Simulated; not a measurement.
# V2Cl2O2, PBE0: a self-consistent calculation at fixed positions

Program: an electronic-structure code (development build), plane waves with its own PAW datasets. The cell is strained, with displaced atoms. It was generated, and needn't be a real material.

## Input

Lengths are in Å, energies in eV and positions fractional. Keys for the starting density, mixing and convergence are left out.

```yaml
crystal:
  lattice:
    - [3.825939, -0.021475, 0.142872]
    - [-0.018748, 3.078949, 0.035413]
    - [0.298974, 0.084884, 7.877576]
  atoms:
    - { symbol: V, position: [0.982546, 0.501598, 0.103656], spin: 2.0 }
    - { symbol: V, position: [0.509057, 0.978201, 0.877673], spin: -2.0 }
    - { symbol: Cl, position: [0.021641, 0.019406, 0.329471] }
    - { symbol: Cl, position: [0.512387, 0.490291, 0.677775] }
    - { symbol: O, position: [0.981872, 0.986787, 0.963527] }
    - { symbol: O, position: [0.516184, 0.491408, 0.038689] }
kpoints:
  mp_grid: { grid: [5, 6, 3], shift: [0, 0, 0] }
magnetization:
  spin_polarized: true
scf:
  occupations: { method: methfessel_paxton, width: 0.2068 }
hamiltonian:
  pseudopotentials: { kind: paw }
  xc: pbe0
basis:
  ecutwfc: 420
```

## Result

- Free energy: -9125.2352 eV per cell, -1520.8725 eV per atom (its zero depends on the PAW datasets)
- Energy extrapolated to zero smearing: -9125.2352 eV per cell
- Valence electrons: 52
- k-points at the start of the run: 46
- Spin: collinear
- Total spin moment of the cell: about 0.0 μB

Electrons near each atom are the smooth valence density's integral over a sphere (radii in Å: V 1.40, Cl 1.28, O 0.95). The spheres may overlap, only waves up to 11 Å⁻¹ are summed, and the values aren't ionic charges. The spin moments are the program's own, from other spheres that don't overlap.

| Atom | Electrons | Spin moment, μB |
|---|---|---|
| V 1 | 13.09 | 1.41 |
| V 2 | 12.91 | -1.47 |
| Cl 3 | 6.33 | 0.01 |
| Cl 4 | 6.43 | -0.02 |
| O 5 | 5.91 | 0.03 |
| O 6 | 5.87 | -0.02 |

Long-wave Fourier components of the smooth valence density, as its integral over the cell times exp(-iG·r), in electrons:

| h k l | d, Å | Re | Im |
|---|---|---|---|
| 0 0 1 | 7.859 | 23.4 | 1.04 |
| 0 0 2 | 3.930 | 6.55 | 0.54 |
| 1 0 0 | 3.817 | -0.10 | 2.39 |
| 1 0 1 | 3.540 | -0.10 | -14.8 |
| 1 0 -1 | 3.336 | 1.00 | 18.6 |
| 0 1 0 | 3.078 | -0.13 | 0.68 |
| 0 1 1 | 2.889 | -1.84 | 7.67 |
| 1 0 2 | 2.848 | 3.10 | -5.32 |
| 0 1 -1 | 2.844 | 0.21 | -5.18 |
| 1 0 -2 | 2.640 | 1.20 | 7.55 |
| 0 0 3 | 2.620 | 4.03 | -1.92 |
| 0 1 2 | 2.451 | -2.38 | 21.6 |
| 1 -1 0 | 2.412 | -1.35 | -0.32 |
| 0 1 -2 | 2.397 | -0.38 | -20.2 |

This state isn't known to be the ground state. A hybrid can settle in a wrong state on a partly filled d or f shell, so these values are doubtful.
